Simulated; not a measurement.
# Au8Al2C6, RPBE: a self-consistent calculation at fixed positions

Program: an electronic-structure code (development build), plane waves with its own PAW datasets. The cell is a known structure type with other elements put in, at an estimated volume, with no exact symmetry. It was generated, and needn't be a real material.

## Input

Lengths are in Å, energies in eV and positions fractional. Keys for the starting density, mixing and convergence are left out.

```yaml
crystal:
  lattice:
    - [1.6035738, 2.76804371, -0.02009971]
    - [-1.59312373, 2.76200966, -0.02041665]
    - [0.00245379, -0.18121533, 24.33896069]
  atoms:
    - { symbol: Au, position: [0.280706, 0.327103, 0.048673] }
    - { symbol: Au, position: [0.686578, 0.787489, 0.539565] }
    - { symbol: Au, position: [0.431785, 0.260467, 0.439512] }
    - { symbol: Au, position: [0.597743, 0.751093, 0.949265] }
    - { symbol: Au, position: [0.005871, 0.026348, 0.147432] }
    - { symbol: Au, position: [0.988327, 0.964824, 0.660606] }
    - { symbol: Au, position: [0.030668, 0.972044, 0.341808] }
    - { symbol: Au, position: [0.109835, 0.917692, 0.83357] }
    - { symbol: Al, position: [0.264891, 0.409273, 0.250044] }
    - { symbol: Al, position: [0.604972, 0.663016, 0.754724] }
    - { symbol: C, position: [0.648192, 0.615897, 0.109776] }
    - { symbol: C, position: [0.374533, 0.335464, 0.610084] }
    - { symbol: C, position: [0.662897, 0.702999, 0.388] }
    - { symbol: C, position: [0.394832, 0.348584, 0.892928] }
    - { symbol: C, position: [0.048082, 0.008394, 0.999039] }
    - { symbol: C, position: [0.977713, 0.090223, 0.500468] }
kpoints:
  mp_grid: { grid: [6, 6, 1], shift: [0.5, 0.0, 0.0] }
magnetization:
  spin_polarized: false
scf:
  occupations: { method: cold, width: 0.0855 }
  lower_state_search: "off"
hamiltonian:
  pseudopotentials: { kind: paw }
  xc: rpbe
basis:
  ecutwfc: 420
```

## Result

- Free energy: -107872.7020 eV per cell, -6742.0439 eV per atom (its zero depends on the PAW datasets)
- Energy extrapolated to zero smearing: -107872.7005 eV per cell
- Valence electrons: 182
- k-points at the start of the run: 18
- Spin: not polarised

Electrons near each atom are the smooth valence density's integral over a sphere (radii in Å: Au 1.40, Al 1.40, C 1.06). The spheres may overlap, only waves up to 11 Å⁻¹ are summed, and the values aren't ionic charges.

| Atom | Electrons |
|---|---|
| Au 1 | 18.28 |
| Au 2 | 18.33 |
| Au 3 | 18.27 |
| Au 4 | 18.28 |
| Au 5 | 18.34 |
| Au 6 | 17.99 |
| Au 7 | 18.15 |
| Au 8 | 18.03 |
| Al 9 | 1.81 |
| Al 10 | 2.07 |
| C 11 | 3.96 |
| C 12 | 3.55 |
| C 13 | 3.89 |
| C 14 | 3.60 |
| C 15 | 3.96 |
| C 16 | 3.94 |

Long-wave Fourier components of the smooth valence density, as its integral over the cell times exp(-iG·r), in electrons:

| h k l | d, Å | Re | Im |
|---|---|---|---|
| 0 0 1 | 24.337 | 0.72 | -0.78 |
| 0 0 2 | 12.168 | 34.9 | 2.99 |
| 0 0 3 | 8.112 | 1.49 | -10.3 |
| 0 0 4 | 6.084 | -25.7 | -2.07 |
| 0 0 5 | 4.867 | -2.20 | 2.82 |
| 0 0 6 | 4.056 | 33.2 | 4.76 |
| 0 0 7 | 3.477 | -2.11 | 16.0 |
| 0 0 8 | 3.042 | -27.7 | -10.8 |
| 1 0 0 | 2.772 | 14.1 | -7.19 |
| 1 1 0 | 2.765 | 14.7 | 3.95 |
| 0 1 0 | 2.763 | 37.2 | 7.61 |
| 1 0 -1 | 2.756 | 4.00 | -12.1 |
| 1 0 1 | 2.752 | -0.90 | -14.8 |
| 1 1 -1 | 2.752 | -0.13 | -14.1 |

This state isn't known to be the ground state.
